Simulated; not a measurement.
# BaSbPt, r2SCAN: a self-consistent calculation at fixed positions

Program: an electronic-structure code (development build), plane waves with its own PAW datasets. The cell is a known structure type with other elements put in, then strained and with its atoms displaced. It was generated, and needn't be a real material.

## Input

Lengths are in Å, energies in eV and positions fractional. Keys for the starting density, mixing and convergence are left out.

```yaml
crystal:
  lattice:
    - [-0.005116, 3.312821, 3.301747]
    - [3.296238, -0.039862, 3.336492]
    - [3.292737, 3.344066, -0.036362]
  atoms:
    - { symbol: Ba, position: [0.501325, 0.513897, 0.487488] }
    - { symbol: Sb, position: [0.997339, 0.997807, 0.002879] }
    - { symbol: Pt, position: [0.232805, 0.243318, 0.257626] }
kpoints:
  mp_grid: { grid: [5, 5, 5], shift: [0.5, 0.0, 0.5] }
magnetization:
  spin_polarized: false
scf:
  occupations: { method: fermi_dirac }
  lower_state_search: "off"
hamiltonian:
  pseudopotentials: { kind: paw }
  xc: r2scan
basis:
  ecutwfc: 500
```

## Result

- Free energy: -25001.4509 eV per cell, -8333.8170 eV per atom (its zero depends on the PAW datasets)
- Energy extrapolated to zero smearing: -25001.3858 eV per cell
- Valence electrons: 43
- k-points at the start of the run: 63
- Spin: not polarised

Electrons near each atom are the smooth valence density's integral over a sphere (radii in Å: Ba 1.40, Sb 1.40, Pt 1.40). The spheres may overlap, only waves up to 11 Å⁻¹ are summed, and the values aren't ionic charges.

| Atom | Electrons |
|---|---|
| Ba 1 | 7.66 |
| Sb 2 | 13.21 |
| Pt 3 | 17.17 |

Long-wave Fourier components of the smooth valence density, as its integral over the cell times exp(-iG·r), in electrons:

| h k l | d, Å | Re | Im |
|---|---|---|---|
| 0 1 0 | 3.872 | 6.15 | -12.7 |
| 0 0 1 | 3.866 | 4.93 | -13.8 |
| 1 0 0 | 3.819 | 6.98 | -12.9 |
| 1 1 1 | 3.811 | 4.21 | 13.3 |
| 1 0 1 | 3.348 | 1.86 | -0.45 |
| 1 1 0 | 3.337 | 1.95 | -1.88 |
| 0 1 1 | 3.297 | 1.78 | -0.01 |
| 0 1 -1 | 2.389 | 17.4 | 0.66 |
| 1 -1 0 | 2.352 | 17.1 | 0.71 |
| 1 1 2 | 2.346 | 17.0 | 0.52 |
| 1 0 -1 | 2.346 | 16.9 | 1.36 |
| 1 2 1 | 2.345 | 16.9 | 1.18 |
| 2 1 1 | 2.339 | 16.8 | 1.87 |
| 1 -1 1 | 2.029 | 5.04 | -6.75 |

This state isn't known to be the ground state.
